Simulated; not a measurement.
# SAlCH3, PBE: a self-consistent calculation at fixed positions

Program: an electronic-structure code (development build), plane waves with its own PAW datasets. The system is an isolated atom, molecule or cluster in a periodic box.

## Input

Lengths are in Å, energies in eV and positions fractional. Keys for the starting density, mixing and convergence are left out.

```yaml
crystal:
  lattice:
    - [11.243935, 0.0, 0.0]
    - [0.0, 12.770281, 0.0]
    - [0.0, 0.0, 12.613151]
  atoms:
    - { symbol: S, position: [0.492405911, 0.385141874, 0.349231515] }
    - { symbol: Al, position: [0.517346633, 0.506578483, 0.491467617] }
    - { symbol: C, position: [0.535428599, 0.597517984, 0.589026764] }
    - { symbol: H, position: [0.391758745, 0.344934431, 0.397099498] }
    - { symbol: H, position: [0.608241255, 0.655065569, 0.587287344] }
    - { symbol: H, position: [0.474287775, 0.601489493, 0.650768485] }
kpoints:
  mp_grid: { grid: [1, 1, 1], shift: [0.0, 0.0, 0.0] }
magnetization:
  spin_polarized: false
scf:
  occupations: { method: fixed }
  lower_state_search: "off"
hamiltonian:
  pseudopotentials: { kind: paw }
  xc: pbe
basis:
  ecutwfc: 420
```

## Result

- Free energy: -1735.5225 eV per cell, -289.2538 eV per atom (its zero depends on the PAW datasets)
- Valence electrons: 16
- k-points at the start of the run: 1
- Spin: not polarised

Electrons near each atom are the smooth valence density's integral over a sphere (radii in Å: S 1.32, Al 1.40, C 1.06, H 0.66). The spheres may overlap, only waves up to 11 Å⁻¹ are summed, and the values aren't ionic charges.

| Atom | Electrons |
|---|---|
| S 1 | 5.37 |
| Al 2 | 2.40 |
| C 3 | 4.28 |
| H 4 | 0.71 |
| H 5 | 0.83 |
| H 6 | 0.91 |

Long-wave Fourier components of the smooth valence density, as its integral over the cell times exp(-iG·r), in electrons:

| h k l | d, Å | Re | Im |
|---|---|---|---|
| 0 1 0 | 12.770 | -12.0 | -0.75 |
| 0 0 1 | 12.613 | -11.4 | -1.93 |
| 1 0 0 | 11.244 | -14.6 | 0.79 |
| 0 1 1 | 8.974 | 3.19 | 0.81 |
| 0 1 -1 | 8.974 | 14.2 | -1.49 |
| 1 1 0 | 8.439 | 9.58 | 0.04 |
| 1 -1 0 | 8.439 | 12.4 | -1.38 |
| 1 0 1 | 8.393 | 9.09 | 1.00 |
| 1 0 -1 | 8.393 | 11.7 | -2.62 |
| 1 1 1 | 7.014 | -0.89 | -0.16 |
| 1 1 -1 | 7.014 | -12.7 | 2.11 |
| 1 -1 1 | 7.014 | -13.1 | -0.66 |
| 1 -1 -1 | 7.014 | -4.91 | 1.40 |
| 0 2 0 | 6.385 | 3.37 | 0.40 |

This state isn't known to be the ground state.
